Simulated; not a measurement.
# Ta6Al2C3P, r2SCAN: a self-consistent calculation at fixed positions

Program: an electronic-structure code (development build), plane waves with its own PAW datasets. The cell is a crystal's, with a point defect. It was generated, and needn't be a real material.

## Input

Lengths are in Å, energies in eV and positions fractional. Keys for the starting density, mixing and convergence are left out.

```yaml
crystal:
  lattice:
    - [3.191625, 0.01417, 0.062501]
    - [-1.583541, 2.901107, -0.028961]
    - [0.387055, 0.016372, 19.732302]
  atoms:
    - { symbol: Ta, position: [0.676393, 0.364282, 0.625608] }
    - { symbol: Ta, position: [0.335433, 0.6742, 0.130979] }
    - { symbol: Ta, position: [0.710278, 0.355543, 0.865119] }
    - { symbol: Ta, position: [0.372741, 0.677199, 0.368429] }
    - { symbol: Ta, position: [0.001767, 0.026175, 0.499273] }
    - { symbol: Ta, position: [0.008601, 0.006237, 0.998026] }
    - { symbol: Al, position: [0.95658, 0.978342, 0.747846] }
    - { symbol: Al, position: [0.01678, 0.998995, 0.247564] }
    - { symbol: C, position: [0.343694, 0.666234, 0.566559] }
    - { symbol: P, position: [0.678372, 0.3547, 0.068396] }
    - { symbol: C, position: [0.343072, 0.669416, 0.942286] }
    - { symbol: C, position: [0.683337, 0.335819, 0.426495] }
kpoints:
  mp_grid: { grid: [6, 6, 1], shift: [0.5, 0.0, 0.0] }
magnetization:
  spin_polarized: false
scf:
  occupations: { method: gaussian, width: 0.0487 }
  lower_state_search: "off"
hamiltonian:
  pseudopotentials: { kind: paw }
  xc: r2scan
basis:
  ecutwfc: 500
```

## Result

- Free energy: -62263.9538 eV per cell, -5188.6628 eV per atom (its zero depends on the PAW datasets)
- Energy extrapolated to zero smearing: -62263.9511 eV per cell
- Valence electrons: 101
- k-points at the start of the run: 18
- Spin: not polarised

Electrons near each atom are the smooth valence density's integral over a sphere (radii in Å: Ta 1.40, Al 1.40, C 1.06, P 1.39). The spheres may overlap, only waves up to 11 Å⁻¹ are summed, and the values aren't ionic charges.

| Atom | Electrons |
|---|---|
| Ta 1 | 11.22 |
| Ta 2 | 11.75 |
| Ta 3 | 10.97 |
| Ta 4 | 11.21 |
| Ta 5 | 11.24 |
| Ta 6 | 11.81 |
| Al 7 | 1.91 |
| Al 8 | 1.92 |
| C 9 | 4.00 |
| P 10 | 6.23 |
| C 11 | 3.93 |
| C 12 | 3.95 |

Long-wave Fourier components of the smooth valence density, as its integral over the cell times exp(-iG·r), in electrons:

| h k l | d, Å | Re | Im |
|---|---|---|---|
| 0 0 1 | 19.721 | 0.49 | -0.81 |
| 0 0 2 | 9.861 | 26.1 | -0.57 |
| 0 0 3 | 6.574 | -0.17 | -0.35 |
| 0 0 4 | 4.930 | -17.3 | -1.88 |
| 0 0 5 | 3.944 | 3.09 | 1.73 |
| 0 0 6 | 3.287 | 11.4 | 1.63 |
| 0 1 0 | 2.908 | -4.87 | 1.13 |
| 0 1 1 | 2.878 | 12.6 | 0.04 |
| 0 1 -1 | 2.876 | -11.6 | 2.99 |
| 0 0 7 | 2.817 | 2.29 | 1.85 |
| 1 0 0 | 2.807 | -2.73 | 1.08 |
| 1 0 1 | 2.793 | -10.4 | 0.73 |
| 0 1 2 | 2.790 | 10.2 | -0.14 |
| 0 1 -2 | 2.788 | 8.33 | -1.31 |

This state isn't known to be the ground state.
